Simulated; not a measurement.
# Ba2HSeO6, r2SCAN: a self-consistent calculation at fixed positions

Program: an electronic-structure code (development build), plane waves with its own PAW datasets. The cell is a known structure type with other elements put in, then strained and with its atoms displaced. It was generated, and needn't be a real material.

## Input

Lengths are in Å, energies in eV and positions fractional. Keys for the starting density, mixing and convergence are left out.

```yaml
crystal:
  lattice:
    - [-0.018676, 3.936923, 3.93239]
    - [3.932311, -0.015401, 3.929115]
    - [3.935439, 3.936776, -0.018529]
  atoms:
    - { symbol: Ba, position: [0.268435, 0.254426, 0.235054] }
    - { symbol: Ba, position: [0.739872, 0.74267, 0.780371] }
    - { symbol: H, position: [0.49203, 0.486047, 0.498345] }
    - { symbol: Se, position: [0.958993, 0.041119, 0.971354] }
    - { symbol: O, position: [0.771834, 0.201969, 0.259861] }
    - { symbol: O, position: [0.238143, 0.752668, 0.276838] }
    - { symbol: O, position: [0.288322, 0.744652, 0.740433] }
    - { symbol: O, position: [0.77119, 0.246554, 0.747912] }
    - { symbol: O, position: [0.246259, 0.227294, 0.745011] }
    - { symbol: O, position: [0.76392, 0.783766, 0.226476] }
kpoints:
  mp_grid: { grid: [4, 4, 4], shift: [0.5, 0.0, 0.5] }
magnetization:
  spin_polarized: false
scf:
  occupations: { method: gaussian, width: 0.0281 }
  lower_state_search: "off"
hamiltonian:
  pseudopotentials: { kind: paw }
  xc: r2scan
basis:
  ecutwfc: 500
```

## Result

- Free energy: -20830.6461 eV per cell, -2083.0646 eV per atom (its zero depends on the PAW datasets)
- Energy extrapolated to zero smearing: -20830.6436 eV per cell
- Valence electrons: 73
- k-points at the start of the run: 32
- Spin: not polarised

Electrons near each atom are the smooth valence density's integral over a sphere (radii in Å: Ba 1.40, H 0.66, Se 1.40, O 0.95). The spheres may overlap, only waves up to 11 Å⁻¹ are summed, and the values aren't ionic charges.

| Atom | Electrons |
|---|---|
| Ba 1 | 7.45 |
| Ba 2 | 7.46 |
| H 3 | 0.31 |
| Se 4 | 16.99 |
| O 5 | 5.68 |
| O 6 | 5.46 |
| O 7 | 5.52 |
| O 8 | 5.88 |
| O 9 | 5.63 |
| O 10 | 5.69 |

Long-wave Fourier components of the smooth valence density, as its integral over the cell times exp(-iG·r), in electrons:

| h k l | d, Å | Re | Im |
|---|---|---|---|
| 1 0 0 | 4.561 | 11.9 | 3.29 |
| 0 0 1 | 4.561 | 12.7 | 2.30 |
| 0 1 0 | 4.556 | 14.8 | -3.14 |
| 1 1 1 | 4.532 | 14.9 | 2.19 |
| 1 0 1 | 3.945 | 11.4 | 5.74 |
| 0 1 1 | 3.943 | 12.6 | -2.40 |
| 1 1 0 | 3.940 | 12.7 | 0.43 |
| 1 0 -1 | 2.795 | 7.75 | 3.94 |
| 1 -1 0 | 2.794 | 7.13 | 8.06 |
| 0 1 -1 | 2.793 | 6.85 | -2.19 |
| 1 1 2 | 2.783 | 7.08 | 5.66 |
| 2 1 1 | 2.782 | 6.82 | 3.30 |
| 1 2 1 | 2.779 | 8.60 | -2.99 |
| 1 -1 -1 | 2.383 | 9.92 | 3.20 |

This state isn't known to be the ground state.
